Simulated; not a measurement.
# SbBa2O6Nd, a composed functional: a self-consistent calculation at fixed positions

Program: an electronic-structure code (development build), plane waves with its own PAW datasets. The cell is strained, with displaced atoms. It was generated, and needn't be a real material.

## Input

Lengths are in Å, energies in eV and positions fractional. Keys for the starting density, mixing and convergence are left out.

```yaml
crystal:
  lattice:
    - [-0.123201, 4.449404, 4.284802]
    - [4.185189, -0.050708, 4.212309]
    - [4.143847, 4.335569, -0.009366]
  atoms:
    - { symbol: Sb, position: [0.006671, 0.000558, 0.996468] }
    - { symbol: Ba, position: [0.236545, 0.240353, 0.259191] }
    - { symbol: Ba, position: [0.756553, 0.750238, 0.763406] }
    - { symbol: O, position: [0.759747, 0.23231, 0.244757] }
    - { symbol: O, position: [0.236494, 0.766872, 0.232995] }
    - { symbol: O, position: [0.25109, 0.761539, 0.758397] }
    - { symbol: O, position: [0.761638, 0.250658, 0.757053] }
    - { symbol: O, position: [0.236359, 0.224719, 0.771427] }
    - { symbol: O, position: [0.767696, 0.765831, 0.235803] }
    - { symbol: Nd, position: [0.498373, 0.491038, 0.504625] }
kpoints:
  mp_grid: { grid: [4, 4, 4], shift: [0.5, 0.5, 0.0] }
magnetization:
  spin_polarized: false
scf:
  occupations: { method: fermi_dirac, width: 0.103 }
  lower_state_search: "off"
hamiltonian:
  pseudopotentials: { kind: paw }
  xc: { exchange: { slater: 0.58, rpbe: 0.42 }, correlation: pbe }
basis:
  ecutwfc: 420
```

## Result

- Free energy: -28539.6315 eV per cell, -2853.9632 eV per atom (its zero depends on the PAW datasets)
- Energy extrapolated to zero smearing: -28539.3052 eV per cell
- Valence electrons: 85
- k-points at the start of the run: 32
- Spin: not polarised

Electrons near each atom are the smooth valence density's integral over a sphere (radii in Å: Sb 1.40, Ba 1.40, O 0.95, Nd 1.40). The spheres may overlap, only waves up to 11 Å⁻¹ are summed, and the values aren't ionic charges.

| Atom | Electrons |
|---|---|
| Sb 1 | 13.81 |
| Ba 2 | 7.33 |
| Ba 3 | 7.33 |
| O 4 | 5.66 |
| O 5 | 5.62 |
| O 6 | 5.66 |
| O 7 | 5.60 |
| O 8 | 5.70 |
| O 9 | 5.64 |
| Nd 10 | 11.83 |

Long-wave Fourier components of the smooth valence density, as its integral over the cell times exp(-iG·r), in electrons:

| h k l | d, Å | Re | Im |
|---|---|---|---|
| 1 0 0 | 5.080 | 4.61 | -0.58 |
| 0 1 0 | 4.966 | 4.96 | -0.55 |
| 0 0 1 | 4.907 | 4.25 | 0.51 |
| 1 1 1 | 4.889 | 3.80 | -0.66 |
| 1 0 1 | 4.415 | 19.9 | -1.08 |
| 1 1 0 | 4.252 | 19.9 | -1.31 |
| 0 1 1 | 4.223 | 19.7 | 0.64 |
| 1 -1 0 | 3.111 | 14.0 | -1.18 |
| 2 1 1 | 3.084 | 13.8 | -0.49 |
| 0 1 -1 | 3.042 | 13.7 | 1.64 |
| 1 0 -1 | 3.025 | 13.4 | 0.24 |
| 1 1 2 | 2.996 | 13.2 | -0.62 |
| 1 2 1 | 2.969 | 13.2 | -0.36 |
| 2 0 1 | 2.686 | 0.42 | -0.56 |

This state isn't known to be the ground state.
